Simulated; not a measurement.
# AuCu3, PBE: a self-consistent calculation at fixed positions

Program: an electronic-structure code (development build), plane waves with its own PAW datasets. The cell is strained, with displaced atoms. It was generated, and needn't be a real material.

## Input

Lengths are in Å, energies in eV and positions fractional. Keys for the starting density, mixing and convergence are left out.

```yaml
crystal:
  lattice:
    - [3.851218, -0.039757, -0.028263]
    - [-0.039757, 3.78852, 0.055739]
    - [-0.028263, 0.055739, 3.637427]
  atoms:
    - { symbol: Au, position: [0.003857, 0.064795, 0.015068] }
    - { symbol: Cu, position: [0.921824, 0.619454, 0.464545], spin: 1, spin_axis: [1.0, 0.0, 0.0] }
    - { symbol: Cu, position: [0.48481, 0.003259, 0.478452], spin: 1, spin_axis: [1.0, 0.0, 0.0] }
    - { symbol: Cu, position: [0.543885, 0.53562, 0.945658], spin: 1, spin_axis: [1.0, 0.0, 0.0] }
kpoints:
  mp_grid: { grid: [5, 5, 5], shift: [0.0, 0.5, 0.0] }
magnetization:
  noncollinear: true
  spin_orbit: false
  spin_spiral: { q: [0.5, 0.0, 0.0] }
scf:
  occupations: { method: fermi_dirac }
hamiltonian:
  pseudopotentials: { kind: paw }
  xc: pbe
basis:
  ecutwfc: 420
```

## Result

- Free energy: -33024.0482 eV per cell, -8256.0120 eV per atom (its zero depends on the PAW datasets)
- Energy extrapolated to zero smearing: -33024.0305 eV per cell
- Valence electrons: 76
- k-points at the start of the run: 63
- Spin: spinor wavefunctions, with every site's spin moment under 0.01 μB

Electrons near each atom are the smooth valence density's integral over a sphere (radii in Å: Au 1.40, Cu 1.40). The spheres may overlap, only waves up to 11 Å⁻¹ are summed, and the values aren't ionic charges.

| Atom | Electrons |
|---|---|
| Au 1 | 18.10 |
| Cu 2 | 18.98 |
| Cu 3 | 18.83 |
| Cu 4 | 18.76 |

Long-wave Fourier components of the smooth valence density, as its integral over the cell times exp(-iG·r), in electrons:

| h k l | d, Å | Re | Im |
|---|---|---|---|
| 1 0 0 | 3.850 | -3.23 | 10.1 |
| 0 1 0 | 3.787 | 1.48 | 8.60 |
| 0 0 1 | 3.636 | -2.64 | -1.62 |
| 1 -1 0 | 2.728 | 5.51 | -11.5 |
| 1 1 0 | 2.673 | -5.46 | -8.48 |
| 1 0 -1 | 2.663 | -0.32 | 4.50 |
| 0 1 1 | 2.663 | -6.30 | -15.1 |
| 1 0 1 | 2.624 | -0.46 | -7.93 |
| 0 1 -1 | 2.584 | -7.57 | -4.92 |
| 1 -1 -1 | 2.216 | 37.3 | 9.27 |
| 1 1 1 | 2.165 | 42.6 | -3.81 |
| 1 -1 1 | 2.149 | 31.9 | 20.5 |
| 1 1 -1 | 2.142 | 37.9 | -17.8 |
| 2 0 0 | 1.925 | 32.9 | 5.16 |

This state isn't known to be the ground state.
